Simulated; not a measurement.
# Ga2Ge2Li2, r2SCAN: a self-consistent calculation at fixed positions

Program: an electronic-structure code (development build), plane waves with its own PAW datasets. The cell is strained, with displaced atoms. It was generated, and needn't be a real material.

## Input

Lengths are in Å, energies in eV and positions fractional. Keys for the starting density, mixing and convergence are left out.

```yaml
crystal:
  lattice:
    - [4.143806, -0.011233, -0.006693]
    - [-2.081631, 3.599769, 0.002945]
    - [-0.010873, -0.000753, 6.699254]
  atoms:
    - { symbol: Ga, position: [0.371261, 0.622061, 0.061596] }
    - { symbol: Ga, position: [0.671584, 0.291811, 0.529882] }
    - { symbol: Ge, position: [0.322232, 0.632568, 0.413504] }
    - { symbol: Ge, position: [0.692594, 0.311302, 0.931073] }
    - { symbol: Li, position: [0.999553, 0.980682, 0.245586] }
    - { symbol: Li, position: [0.984672, 0.93971, 0.751886] }
kpoints:
  mp_grid: { grid: [5, 5, 3], shift: [0.0, 0.5, 0.0] }
magnetization:
  spin_polarized: false
scf:
  occupations: { method: fermi_dirac, width: 0.1291 }
  lower_state_search: "off"
hamiltonian:
  pseudopotentials: { kind: paw }
  xc: r2scan
basis:
  ecutwfc: 500
```

## Result

- Free energy: -16598.2170 eV per cell, -2766.3695 eV per atom (its zero depends on the PAW datasets)
- Energy extrapolated to zero smearing: -16598.2065 eV per cell
- Valence electrons: 60
- k-points at the start of the run: 38
- Spin: not polarised

Electrons near each atom are the smooth valence density's integral over a sphere (radii in Å: Ga 1.40, Ge 1.40, Li 1.40). The spheres may overlap, only waves up to 11 Å⁻¹ are summed, and the values aren't ionic charges.

| Atom | Electrons |
|---|---|
| Ga 1 | 12.32 |
| Ga 2 | 12.20 |
| Ge 3 | 13.28 |
| Ge 4 | 13.13 |
| Li 5 | 2.85 |
| Li 6 | 2.69 |

Long-wave Fourier components of the smooth valence density, as the integral over the cell of the density times exp(-iG·r), in electrons:

| h k l | d, Å | Re | Im |
|---|---|---|---|
| 0 0 1 | 6.699 | 0.12 | -3.51 |
| 1 -1 0 | 3.598 | -15.2 | 5.04 |
| 0 1 0 | 3.594 | -17.1 | -3.70 |
| 1 0 0 | 3.582 | -16.0 | 2.16 |
| 0 0 2 | 3.350 | 23.5 | 6.71 |
| 1 -1 -1 | 3.174 | -9.53 | 3.35 |
| 0 1 -1 | 3.167 | -12.8 | -3.71 |
| 0 1 1 | 3.167 | 9.99 | 4.01 |
| 1 -1 1 | 3.167 | 15.9 | -1.68 |
| 1 0 -1 | 3.162 | 11.9 | -0.54 |
| 1 0 1 | 3.155 | -13.9 | 4.23 |
| 1 -1 -2 | 2.455 | -15.2 | 6.60 |
| 0 1 -2 | 2.451 | -15.4 | -3.50 |
| 0 1 2 | 2.450 | -12.4 | -8.93 |

This state isn't known to be the ground state.
